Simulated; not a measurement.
# TaF3, ωPBEh: a self-consistent calculation at fixed positions

Program: an electronic-structure code (development build), plane waves with its own PAW datasets. The cell matches entry 2311073 of the Crystallography Open Database, at 1.006 times its volume per atom.

## Input

Lengths are in Å, energies in eV and positions fractional. Keys for the starting density, mixing and convergence are left out.

```yaml
crystal:
  lattice:
    - [3.908952, 0.0, 0.0]
    - [0.0, 3.908952, 0.0]
    - [0.0, 0.0, 3.908952]
  atoms:
    - { symbol: Ta, position: [0.0, 0.0, 0.0] }
    - { symbol: F, position: [0.5, 0.0, 0.0] }
    - { symbol: F, position: [0.0, 0.5, 0.0] }
    - { symbol: F, position: [0.0, 0.0, 0.5] }
kpoints:
  mp_grid: { grid: [3, 3, 3], shift: [0, 0, 0] }
magnetization:
  spin_polarized: false
scf:
  occupations: { method: fermi_dirac, width: 0.1486 }
hamiltonian:
  pseudopotentials: { kind: paw }
  xc: wpbeh
basis:
  ecutwfc: 420
```

## Result

The hybrid ran on the mesh above. Its free energy and density were then corrected to a 5×5×5 mesh, by adding the change that a PBE run showed between the two meshes.

- Free energy: -12349.1068 eV per cell, -3087.2767 eV per atom (its zero depends on the PAW datasets)
- Valence electrons: 34
- k-points at the start of the run: 4
- Spin: not polarised

Electrons near each atom are the smooth valence density's integral over a sphere (radii in Å: Ta 1.40, F 0.96). The spheres may overlap, only waves up to 11 Å⁻¹ are summed, and the values aren't ionic charges.

| Atom | Electrons |
|---|---|
| Ta 1 | 12.14 |
| F 2 | 6.87 |
| F 3 | 6.87 |
| F 4 | 6.87 |

Long-wave Fourier components of the smooth valence density, as its integral over the cell times exp(-iG·r), in electrons:

| h k l | d, Å | Re | Im |
|---|---|---|---|
| 0 0 1 | 3.909 | 14.4 | 0.00 |
| 0 1 0 | 3.909 | 14.4 | 0.00 |
| 1 0 0 | 3.909 | 14.4 | 0.00 |
| 0 1 1 | 2.764 | 0.73 | 0.00 |
| 0 1 -1 | 2.764 | 0.73 | 0.00 |
| 1 0 1 | 2.764 | 0.73 | 0.00 |
| 1 0 -1 | 2.764 | 0.73 | 0.00 |
| 1 1 0 | 2.764 | 0.73 | 0.00 |
| 1 -1 0 | 2.764 | 0.73 | 0.00 |
| 1 1 1 | 2.257 | -9.05 | 0.00 |
| 1 1 -1 | 2.257 | -9.05 | 0.00 |
| 1 -1 1 | 2.257 | -9.05 | 0.00 |
| 1 -1 -1 | 2.257 | -9.05 | 0.00 |
| 0 0 2 | 1.954 | 15.1 | 0.00 |

This state isn't known to be the ground state.
